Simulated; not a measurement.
# Ru3Zr3H3, a composed functional: a self-consistent calculation at fixed positions

Program: an electronic-structure code (development build), plane waves with its own PAW datasets. The cell is a known structure type with other elements put in, at an estimated volume. It was generated, and needn't be a real material.

## Input

Lengths are in Å, energies in eV and positions fractional. Keys for the starting density, mixing and convergence are left out.

```yaml
crystal:
  lattice:
    - [3.072266, 5.321321, 0.0]
    - [-3.072266, 5.321321, 0.0]
    - [0.0, 0.0, 3.375457]
  atoms:
    - { symbol: Ru, position: [0.248, 0.752, 0.0] }
    - { symbol: Ru, position: [0.752, 0.0, 0.0] }
    - { symbol: Ru, position: [0.0, 0.248, 0.0] }
    - { symbol: Zr, position: [0.58, 0.42, 0.5] }
    - { symbol: Zr, position: [0.42, 0.0, 0.5] }
    - { symbol: Zr, position: [0.0, 0.58, 0.5] }
    - { symbol: H, position: [0.0, 0.0, 0.5] }
    - { symbol: H, position: [0.3333, 0.3334, 0.0] }
    - { symbol: H, position: [0.6667, 0.6666, 0.0] }
kpoints:
  mp_grid: { grid: [2, 2, 4], shift: [0, 0, 0] }
magnetization:
  spin_polarized: false
scf:
  occupations: { method: fermi_dirac, width: 0.0797 }
hamiltonian:
  pseudopotentials: { kind: paw }
  xc: { exchange: pbesol, correlation: pbesol, exx: { coeff: 0.133 } }
basis:
  ecutwfc: 420
```

## Result

The hybrid ran on the mesh above. Its free energy and density were then corrected to a 4×4×5 mesh, by adding the change that a PBEsol run showed between the two meshes.

- Free energy: -29940.9448 eV per cell, -3326.7716 eV per atom (its zero depends on the PAW datasets)
- Valence electrons: 87
- k-points at the start of the run: 9
- Spin: not polarised

Electrons near each atom are the smooth valence density's integral over a sphere (radii in Å: Ru 1.40, Zr 1.40, H 0.66). The spheres may overlap, only waves up to 11 Å⁻¹ are summed, and the values aren't ionic charges.

| Atom | Electrons |
|---|---|
| Ru 1 | 15.47 |
| Ru 2 | 15.47 |
| Ru 3 | 15.47 |
| Zr 4 | 10.29 |
| Zr 5 | 10.29 |
| Zr 6 | 10.29 |
| H 7 | 0.53 |
| H 8 | 0.55 |
| H 9 | 0.55 |

Long-wave Fourier components of the smooth valence density, as its integral over the cell times exp(-iG·r), in electrons:

| h k l | d, Å | Re | Im |
|---|---|---|---|
| 1 0 0 | 5.321 | 6.80 | 0.00 |
| 1 1 0 | 5.321 | 6.80 | 0.00 |
| 0 1 0 | 5.321 | 6.81 | 0.00 |
| 0 0 1 | 3.376 | 12.6 | 0.00 |
| 2 1 0 | 3.072 | -15.3 | -8.68 |
| 1 -1 0 | 3.072 | -15.3 | 8.68 |
| 1 2 0 | 3.072 | -15.3 | 8.68 |
| 1 0 1 | 2.850 | 12.5 | 0.00 |
| 1 0 -1 | 2.850 | 12.5 | 0.00 |
| 1 1 1 | 2.850 | 12.5 | 0.00 |
| 1 1 -1 | 2.850 | 12.5 | 0.00 |
| 0 1 1 | 2.850 | 12.5 | 0.00 |
| 0 1 -1 | 2.850 | 12.5 | 0.00 |
| 2 0 0 | 2.661 | 1.94 | 0.00 |

This state isn't known to be the ground state.
